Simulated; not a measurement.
# BaF6V, PBE with spin-orbit coupling: a self-consistent calculation at fixed positions

Program: an electronic-structure code (development build), plane waves with its own PAW datasets. The cell is a known structure type with other elements put in, then strained and with its atoms displaced. It was generated, and needn't be a real material.

## Input

Lengths are in Å, energies in eV and positions fractional. Keys for the starting density, mixing and convergence are left out.

```yaml
crystal:
  lattice:
    - [3.695683, 2.115609, 2.38371]
    - [-3.691959, 2.121301, 2.372912]
    - [0.006792, -4.244828, 2.385352]
  atoms:
    - { symbol: Ba, position: [0.490214, 0.515469, 0.516196] }
    - { symbol: F, position: [0.255805, 0.890256, 0.263566] }
    - { symbol: F, position: [0.265834, 0.260089, 0.880837] }
    - { symbol: F, position: [0.890988, 0.262805, 0.273992] }
    - { symbol: F, position: [0.743246, 0.098915, 0.718404] }
    - { symbol: F, position: [0.106811, 0.735631, 0.739226] }
    - { symbol: F, position: [0.756645, 0.739759, 0.104417] }
    - { symbol: V, position: [0.007504, 0.001084, 0.994665], spin: 2, spin_axis: [0.00139, -0.87178, 0.48989] }
kpoints:
  mp_grid: { grid: [4, 4, 4], shift: [0.0, 0.0, 0.5] }
magnetization:
  noncollinear: true
  spin_orbit: true
scf:
  occupations: { method: fermi_dirac, width: 0.0118 }
hamiltonian:
  pseudopotentials: { kind: paw_fr }
  xc: pbe
basis:
  ecutwfc: 420
```

## Result

- Free energy: -13726.3653 eV per cell, -1715.7957 eV per atom (its zero depends on the PAW datasets)
- Energy extrapolated to zero smearing: -13726.3653 eV per cell
- Valence electrons: 65
- k-points at the start of the run: 64
- Spin: spinor wavefunctions
- Total spin moment of the cell: about (0.0, 0.1, 1.0) μB

Electrons near each atom are the smooth valence density's integral over a sphere (radii in Å: Ba 1.40, F 0.96, V 1.40). The spheres may overlap, only waves up to 11 Å⁻¹ are summed, and the values aren't ionic charges. The spin moments are the program's own, under a smooth weight round each atom that overlaps its neighbours', so an atom can show some of a neighbour's spin and they needn't add up to the total.

| Atom | Electrons | Spin moment (x, y, z), μB |
|---|---|---|
| Ba 1 | 7.32 | 0.00, 0.00, 0.00 |
| F 2 | 6.72 | 0.01, 0.00, 0.07 |
| F 3 | 6.73 | 0.00, 0.01, 0.06 |
| F 4 | 6.69 | 0.00, 0.00, 0.06 |
| F 5 | 6.71 | 0.01, 0.00, 0.06 |
| F 6 | 6.74 | 0.00, 0.01, 0.08 |
| F 7 | 6.72 | 0.00, 0.01, 0.06 |
| V 8 | 13.72 | 0.02, 0.07, 0.83 |

Long-wave Fourier components of the smooth valence density, as its integral over the cell times exp(-iG·r), in electrons:

| h k l | d, Å | Re | Im |
|---|---|---|---|
| 1 0 0 | 4.763 | 13.3 | -0.73 |
| 0 0 1 | 4.756 | 10.7 | 1.35 |
| 0 1 0 | 4.755 | 12.5 | 0.84 |
| 1 -1 0 | 3.694 | 9.75 | -0.23 |
| 0 1 -1 | 3.681 | 8.94 | 0.79 |
| 1 0 -1 | 3.676 | 9.22 | -0.07 |
| 1 0 1 | 3.123 | 14.0 | -1.31 |
| 0 1 1 | 3.115 | 13.0 | 0.71 |
| 1 1 0 | 3.111 | 13.5 | 0.51 |
| 1 -1 1 | 2.922 | 14.0 | -0.96 |
| 1 -1 -1 | 2.913 | 15.3 | -3.56 |
| 1 1 -1 | 2.904 | 13.2 | 0.27 |
| 2 0 0 | 2.382 | -7.95 | 0.89 |
| 1 1 1 | 2.381 | -19.7 | -0.20 |

This state isn't known to be the ground state.
